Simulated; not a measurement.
# Sr6Ga2N6, r2SCAN: a self-consistent calculation at fixed positions

Program: an electronic-structure code (development build), plane waves with its own PAW datasets. The cell is a slab in vacuum. It was generated, and needn't be a real material.

## Input

Lengths are in Å, energies in eV and positions fractional. Keys for the starting density, mixing and convergence are left out.

```yaml
crystal:
  lattice:
    - [7.49905, 0.0, 0.0]
    - [-3.749805, -6.481931, 0.0]
    - [0.0, 0.0, 13.074745]
  atoms:
    - { symbol: Sr, position: [0.276373, 0.354763, 0.301961] }
    - { symbol: Sr, position: [0.342734, 0.059083, 0.097341] }
    - { symbol: Sr, position: [0.097842, 0.756285, 0.31017] }
    - { symbol: Sr, position: [0.704532, 0.631447, 0.103433] }
    - { symbol: Sr, position: [0.648675, 0.954525, 0.309739] }
    - { symbol: Sr, position: [0.964644, 0.321465, 0.091716] }
    - { symbol: Ga, position: [0.696013, 0.347552, 0.309187] }
    - { symbol: Ga, position: [0.394164, 0.693174, 0.087467] }
    - { symbol: "N", position: [0.400477, 0.070088, 0.322017] }
    - { symbol: "N", position: [0.106468, 0.69557, 0.082819] }
    - { symbol: "N", position: [0.629277, 0.577435, 0.302776] }
    - { symbol: "N", position: [0.585757, 0.912502, 0.104685] }
    - { symbol: "N", position: [0.929938, 0.30754, 0.302941] }
    - { symbol: "N", position: [0.29968, 0.404382, 0.104697] }
kpoints:
  mp_grid: { grid: [3, 3, 1], shift: [0.0, 0.5, 0.0] }
magnetization:
  spin_polarized: false
scf:
  occupations: { method: fermi_dirac, width: 0.0353 }
  lower_state_search: "off"
hamiltonian:
  pseudopotentials: { kind: paw }
  xc: r2scan
basis:
  ecutwfc: 500
```

## Result

- Free energy: -31223.9328 eV per cell, -2230.2809 eV per atom (its zero depends on the PAW datasets)
- Energy extrapolated to zero smearing: -31223.9328 eV per cell
- Valence electrons: 116
- k-points at the start of the run: 5
- Spin: not polarised

Electrons near each atom are the smooth valence density's integral over a sphere (radii in Å: Sr 1.40, Ga 1.40, N 1.02). The spheres may overlap, only waves up to 11 Å⁻¹ are summed, and the values aren't ionic charges.

| Atom | Electrons |
|---|---|
| Sr 1 | 8.21 |
| Sr 2 | 8.13 |
| Sr 3 | 8.11 |
| Sr 4 | 8.14 |
| Sr 5 | 8.19 |
| Sr 6 | 8.22 |
| Ga 7 | 12.43 |
| Ga 8 | 13.55 |
| N 9 | 4.72 |
| N 10 | 4.68 |
| N 11 | 4.69 |
| N 12 | 5.08 |
| N 13 | 4.76 |
| N 14 | 4.82 |

Long-wave Fourier components of the smooth valence density, as the integral over the cell of the density times exp(-iG·r), in electrons:

| h k l | d, Å | Re | Im |
|---|---|---|---|
| 0 0 1 | 13.075 | 26.2 | -83.9 |
| 0 0 2 | 6.537 | -19.3 | -13.3 |
| 1 -1 0 | 6.491 | -13.8 | 3.34 |
| 1 0 0 | 6.491 | -16.3 | -1.98 |
| 0 1 0 | 6.482 | -12.4 | 1.09 |
| 1 -1 1 | 5.814 | -2.67 | 21.8 |
| 1 -1 -1 | 5.814 | -0.86 | 2.97 |
| 1 0 1 | 5.814 | -2.53 | 0.48 |
| 1 0 -1 | 5.814 | -7.60 | -22.9 |
| 0 1 1 | 5.807 | -8.38 | 21.9 |
| 0 1 -1 | 5.807 | -1.05 | 4.16 |
| 1 -1 2 | 4.606 | 16.2 | 7.11 |
| 1 -1 -2 | 4.606 | -13.9 | 10.4 |
| 1 0 2 | 4.606 | -11.5 | -5.90 |

This state isn't known to be the ground state.
